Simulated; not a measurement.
# CdZr, a composed functional: a self-consistent calculation at fixed positions

Program: an electronic-structure code (development build), plane waves with its own PAW datasets. The cell is a known structure type with other elements put in, then strained and with its atoms displaced. It was generated, and needn't be a real material.

## Input

Lengths are in Å, energies in eV and positions fractional. Keys for the starting density, mixing and convergence are left out.

```yaml
crystal:
  lattice:
    - [3.496221, -0.019351, 0.086743]
    - [-0.019351, 3.604766, 0.029434]
    - [0.086743, 0.029434, 3.567308]
  atoms:
    - { symbol: Cd, position: [0.03603, 0.973667, 0.024324] }
    - { symbol: Zr, position: [0.491812, 0.478067, 0.494024] }
kpoints:
  mp_grid: { grid: [5, 5, 5], shift: [0.0, 0.0, 0.0] }
magnetization:
  spin_polarized: false
scf:
  occupations: { method: gaussian, width: 0.012 }
  lower_state_search: "off"
hamiltonian:
  pseudopotentials: { kind: paw }
  xc: { exchange: r2scan, correlation: pbesol }
basis:
  ecutwfc: 500
```

## Result

- Free energy: -12478.8920 eV per cell, -6239.4460 eV per atom (its zero depends on the PAW datasets)
- Energy extrapolated to zero smearing: -12478.8920 eV per cell
- Valence electrons: 32
- k-points at the start of the run: 63
- Spin: not polarised

Electrons near each atom are the smooth valence density's integral over a sphere (radii in Å: Cd 1.40, Zr 1.40). The spheres may overlap, only waves up to 11 Å⁻¹ are summed, and the values aren't ionic charges.

| Atom | Electrons |
|---|---|
| Cd 1 | 18.92 |
| Zr 2 | 9.87 |

Long-wave Fourier components of the smooth valence density, as its integral over the cell times exp(-iG·r), in electrons:

| h k l | d, Å | Re | Im |
|---|---|---|---|
| 0 1 0 | 3.604 | 7.81 | 1.51 |
| 0 0 1 | 3.564 | 7.77 | -2.56 |
| 1 0 0 | 3.493 | 7.55 | -3.70 |
| 1 0 1 | 2.558 | 15.8 | -4.00 |
| 0 1 1 | 2.556 | 16.5 | 0.97 |
| 1 -1 0 | 2.523 | 15.5 | -4.89 |
| 0 1 -1 | 2.513 | 15.7 | 4.12 |
| 1 1 0 | 2.494 | 16.1 | 0.15 |
| 1 0 -1 | 2.435 | 15.7 | -0.78 |
| 1 1 1 | 2.090 | 6.10 | -2.81 |
| 1 -1 1 | 2.083 | 4.83 | -4.81 |
| 1 -1 -1 | 2.036 | 5.86 | -1.81 |
| 1 1 -1 | 2.000 | 6.01 | 0.36 |
| 0 2 0 | 1.802 | 10.2 | 3.34 |

This state isn't known to be the ground state.
